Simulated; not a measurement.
# Tl2Ti6, ωPBEh: a self-consistent calculation at fixed positions

Program: an electronic-structure code (development build), plane waves with its own PAW datasets. The cell is a known structure type with other elements put in, at an estimated volume. It was generated, and needn't be a real material.

## Input

Lengths are in Å, energies in eV and positions fractional. Keys for the starting density, mixing and convergence are left out.

```yaml
crystal:
  lattice:
    - [5.277999, 0.0, 0.0]
    - [0.0, 5.277999, 0.0]
    - [0.0, 0.0, 5.277999]
  atoms:
    - { symbol: Tl, position: [0.0, 0.0, 0.0] }
    - { symbol: Tl, position: [0.5, 0.5, 0.5] }
    - { symbol: Ti, position: [0.0, 0.5, 0.25] }
    - { symbol: Ti, position: [0.0, 0.5, 0.75] }
    - { symbol: Ti, position: [0.25, 0.0, 0.5] }
    - { symbol: Ti, position: [0.75, 0.0, 0.5] }
    - { symbol: Ti, position: [0.5, 0.75, 0.0] }
    - { symbol: Ti, position: [0.5, 0.25, 0.0] }
kpoints:
  mp_grid: { grid: [2, 2, 2], shift: [0, 0, 0] }
magnetization:
  spin_polarized: false
scf:
  occupations: { method: fermi_dirac }
hamiltonian:
  pseudopotentials: { kind: paw }
  xc: wpbeh
basis:
  ecutwfc: 420
```

## Result

The hybrid ran on the mesh above. Its free energy and density were then corrected to a 4×4×4 mesh, by adding the change that a PBE run showed between the two meshes.

- Free energy: -37870.5133 eV per cell, -4733.8142 eV per atom (its zero depends on the PAW datasets)
- Valence electrons: 98
- k-points at the start of the run: 4
- Spin: not polarised

Electrons near each atom are the smooth valence density's integral over a sphere (radii in Å: Tl 1.40, Ti 1.40). The spheres may overlap, only waves up to 11 Å⁻¹ are summed, and the values aren't ionic charges.

| Atom | Electrons |
|---|---|
| Tl 1 | 11.66 |
| Tl 2 | 11.66 |
| Ti 3 | 10.79 |
| Ti 4 | 10.79 |
| Ti 5 | 10.79 |
| Ti 6 | 10.79 |
| Ti 7 | 10.79 |
| Ti 8 | 10.79 |

Long-wave Fourier components of the smooth valence density, as its integral over the cell times exp(-iG·r), in electrons:

| h k l | d, Å | Re | Im |
|---|---|---|---|
| 0 0 2 | 2.639 | 25.2 | 0.00 |
| 0 2 0 | 2.639 | 25.2 | 0.00 |
| 2 0 0 | 2.639 | 25.2 | 0.00 |
| 0 1 2 | 2.360 | 22.8 | 0.00 |
| 0 1 -2 | 2.360 | 22.8 | 0.00 |
| 0 2 1 | 2.360 | -22.8 | 0.00 |
| 0 2 -1 | 2.360 | -22.8 | 0.00 |
| 1 0 2 | 2.360 | -22.8 | 0.00 |
| 1 0 -2 | 2.360 | -22.8 | 0.00 |
| 1 2 0 | 2.360 | 22.8 | 0.00 |
| 1 -2 0 | 2.360 | 22.8 | 0.00 |
| 2 0 1 | 2.360 | 22.8 | 0.00 |
| 2 0 -1 | 2.360 | 22.8 | 0.00 |
| 2 1 0 | 2.360 | -22.8 | 0.00 |

This state isn't known to be the ground state.
